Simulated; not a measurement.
# B2O2Cl2, HSE06: a self-consistent calculation at fixed positions

Program: an electronic-structure code (development build), plane waves with its own PAW datasets. The cell is a known structure type with other elements put in, then strained and with its atoms displaced. It was generated, and needn't be a real material.

## Input

Lengths are in Å, energies in eV and positions fractional. Keys for the starting density, mixing and convergence are left out.

```yaml
crystal:
  lattice:
    - [3.455149, 0.028375, -0.026131]
    - [0.028375, 3.359343, -0.047869]
    - [-0.043929, -0.080472, 5.75512]
  atoms:
    - { symbol: B, position: [0.967104, 0.471206, 0.180018] }
    - { symbol: B, position: [0.479049, 0.026003, 0.844631] }
    - { symbol: O, position: [0.99869, 0.962519, 0.972803] }
    - { symbol: O, position: [0.499774, 0.484069, 0.011279] }
    - { symbol: Cl, position: [0.002361, 0.509841, 0.628023] }
    - { symbol: Cl, position: [0.522219, 0.006307, 0.360506] }
kpoints:
  mp_grid: { grid: [4, 4, 2], shift: [0, 0, 0] }
magnetization:
  spin_polarized: false
scf:
  occupations: { method: fermi_dirac, width: 0.0565 }
hamiltonian:
  pseudopotentials: { kind: paw }
  xc: hse06
basis:
  ecutwfc: 420
```

## Result

The hybrid ran on the mesh above. Its free energy and density were then corrected to a 5×5×3 mesh, by adding the change that a PBE run showed between the two meshes.

- Free energy: -3595.8476 eV per cell, -599.3079 eV per atom (its zero depends on the PAW datasets)
- Valence electrons: 32
- k-points at the start of the run: 20
- Spin: not polarised

Electrons near each atom are the smooth valence density's integral over a sphere (radii in Å: B 1.15, O 0.95, Cl 1.28). The spheres may overlap, only waves up to 11 Å⁻¹ are summed, and the values aren't ionic charges.

| Atom | Electrons |
|---|---|
| B 1 | 1.95 |
| B 2 | 2.12 |
| O 3 | 5.55 |
| O 4 | 5.58 |
| Cl 5 | 6.17 |
| Cl 6 | 6.21 |

Long-wave Fourier components of the smooth valence density, as its integral over the cell times exp(-iG·r), in electrons:

| h k l | d, Å | Re | Im |
|---|---|---|---|
| 0 0 1 | 5.753 | 5.37 | 0.09 |
| 1 0 0 | 3.454 | 0.03 | 0.64 |
| 0 1 0 | 3.358 | -0.10 | 0.26 |
| 1 0 -1 | 2.981 | -1.13 | -4.74 |
| 1 0 1 | 2.942 | 0.31 | 4.23 |
| 0 1 -1 | 2.936 | 0.65 | 2.71 |
| 0 0 2 | 2.877 | 6.67 | 0.92 |
| 0 1 1 | 2.865 | -0.33 | -2.00 |
| 1 1 0 | 2.428 | 1.55 | 1.66 |
| 1 -1 0 | 2.388 | 1.61 | -1.28 |
| 1 1 -1 | 2.262 | 9.11 | 0.33 |
| 1 0 -2 | 2.227 | 0.17 | 2.99 |
| 0 1 -2 | 2.216 | -0.29 | -5.69 |
| 1 -1 1 | 2.213 | 9.14 | -0.76 |

This state isn't known to be the ground state.
